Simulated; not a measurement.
# MgNi2Be2, PBE: a self-consistent calculation at fixed positions

Program: an electronic-structure code (development build), plane waves with its own PAW datasets. The cell is a known structure type with other elements put in, at an estimated volume. It was generated, and needn't be a real material.

## Input

Lengths are in Å, energies in eV and positions fractional. Keys for the starting density, mixing and convergence are left out.

```yaml
crystal:
  lattice:
    - [1.528699, 2.64778, 0.0]
    - [-1.528699, 2.64778, 0.0]
    - [0.0, 0.0, 5.263779]
  atoms:
    - { symbol: Mg, position: [0.0, 0.0, 0.0] }
    - { symbol: Ni, position: [0.33333, 0.33334, 0.2759] }
    - { symbol: Ni, position: [0.66667, 0.66666, 0.7241] }
    - { symbol: Be, position: [0.33333, 0.33334, 0.622] }
    - { symbol: Be, position: [0.66667, 0.66666, 0.378] }
kpoints:
  mp_grid: { grid: [7, 7, 4], shift: [0.0, 0.0, 0.5] }
magnetization:
  spin_polarized: false
scf:
  occupations: { method: fermi_dirac }
  lower_state_search: "off"
hamiltonian:
  pseudopotentials: { kind: paw }
  xc: pbe
basis:
  ecutwfc: 420
```

## Result

- Free energy: -13782.9383 eV per cell, -2756.5877 eV per atom (its zero depends on the PAW datasets)
- Energy extrapolated to zero smearing: -13782.9133 eV per cell
- Valence electrons: 50
- k-points at the start of the run: 24
- Spin: not polarised

Electrons near each atom are the smooth valence density's integral over a sphere (radii in Å: Mg 1.40, Ni 1.38, Be 1.31). The spheres may overlap, only waves up to 11 Å⁻¹ are summed, and the values aren't ionic charges.

| Atom | Electrons |
|---|---|
| Mg 1 | 10.06 |
| Ni 2 | 18.70 |
| Ni 3 | 18.70 |
| Be 4 | 4.47 |
| Be 5 | 4.47 |

Long-wave Fourier components of the smooth valence density, as its integral over the cell times exp(-iG·r), in electrons:

| h k l | d, Å | Re | Im |
|---|---|---|---|
| 0 0 1 | 5.264 | 1.33 | 0.00 |
| 0 1 0 | 2.648 | -6.54 | 0.00 |
| 1 0 0 | 2.648 | -6.54 | 0.00 |
| 1 1 0 | 2.648 | -6.54 | 0.00 |
| 0 0 2 | 2.632 | -17.4 | 0.00 |
| 0 1 1 | 2.365 | -11.5 | 0.00 |
| 0 1 -1 | 2.365 | 28.4 | 0.00 |
| 1 0 1 | 2.365 | -11.5 | 0.00 |
| 1 0 -1 | 2.365 | 28.4 | 0.00 |
| 1 1 1 | 2.365 | 28.4 | 0.00 |
| 1 1 -1 | 2.365 | -11.5 | 0.00 |
| 0 1 2 | 1.867 | 20.3 | 0.00 |
| 0 1 -2 | 1.867 | 9.34 | 0.00 |
| 1 0 2 | 1.867 | 20.3 | 0.00 |

This state isn't known to be the ground state.
